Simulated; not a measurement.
# PdRb2Br6, a composed functional: a self-consistent calculation at fixed positions

Program: an electronic-structure code (development build), plane waves with its own PAW datasets. The cell is strained, with displaced atoms. It was generated, and needn't be a real material.

## Input

Lengths are in Å, energies in eV and positions fractional. Keys for the starting density, mixing and convergence are left out.

```yaml
crystal:
  lattice:
    - [0.153217, 4.966175, 4.821305]
    - [4.925138, 0.000914, 4.973608]
    - [4.875739, 5.069079, 0.050313]
  atoms:
    - { symbol: Pd, position: [0.015753, 0.99469, 0.001528] }
    - { symbol: Rb, position: [0.25894, 0.231613, 0.265938] }
    - { symbol: Rb, position: [0.746995, 0.74989, 0.760728] }
    - { symbol: Br, position: [0.710501, 0.270775, 0.257245] }
    - { symbol: Br, position: [0.254074, 0.76372, 0.226957] }
    - { symbol: Br, position: [0.250432, 0.765567, 0.739289] }
    - { symbol: Br, position: [0.7221, 0.251156, 0.750629] }
    - { symbol: Br, position: [0.227066, 0.271628, 0.740089] }
    - { symbol: Br, position: [0.746327, 0.735999, 0.253272] }
kpoints:
  mp_grid: { grid: [3, 3, 3], shift: [0.5, 0.0, 0.5] }
magnetization:
  spin_polarized: false
scf:
  occupations: { method: fermi_dirac }
  lower_state_search: "off"
hamiltonian:
  pseudopotentials: { kind: paw }
  xc: { exchange: r2scan, correlation: pbesol }
basis:
  ecutwfc: 500
```

## Result

- Free energy: -30367.0797 eV per cell, -3374.1200 eV per atom (its zero depends on the PAW datasets)
- Energy extrapolated to zero smearing: -30367.0652 eV per cell
- Valence electrons: 78
- k-points at the start of the run: 14
- Spin: not polarised

Electrons near each atom are the smooth valence density's integral over a sphere (radii in Å: Pd 1.40, Rb 1.40, Br 1.40). The spheres may overlap, only waves up to 11 Å⁻¹ are summed, and the values aren't ionic charges.

| Atom | Electrons |
|---|---|
| Pd 1 | 17.38 |
| Rb 2 | 7.49 |
| Rb 3 | 7.49 |
| Br 4 | 6.11 |
| Br 5 | 6.22 |
| Br 6 | 6.18 |
| Br 7 | 6.08 |
| Br 8 | 6.17 |
| Br 9 | 6.10 |

Long-wave Fourier components of the smooth valence density, as its integral over the cell times exp(-iG·r), in electrons:

| h k l | d, Å | Re | Im |
|---|---|---|---|
| 1 1 1 | 5.741 | 15.3 | -1.17 |
| 0 1 0 | 5.739 | 15.5 | 0.53 |
| 0 0 1 | 5.656 | 15.2 | -0.07 |
| 1 0 0 | 5.502 | 13.1 | -1.59 |
| 1 0 1 | 5.016 | 12.0 | 0.62 |
| 1 1 0 | 4.868 | 11.8 | -1.72 |
| 0 1 1 | 4.820 | 12.0 | 1.93 |
| 0 1 -1 | 3.531 | 15.2 | 2.27 |
| 1 1 2 | 3.514 | 15.2 | -3.12 |
| 1 2 1 | 3.500 | 15.2 | 0.26 |
| 2 1 1 | 3.457 | 15.0 | -4.28 |
| 1 -1 0 | 3.438 | 15.0 | -4.26 |
| 1 0 -1 | 3.355 | 14.8 | -1.68 |
| 1 0 2 | 3.029 | 11.1 | -1.61 |

This state isn't known to be the ground state.
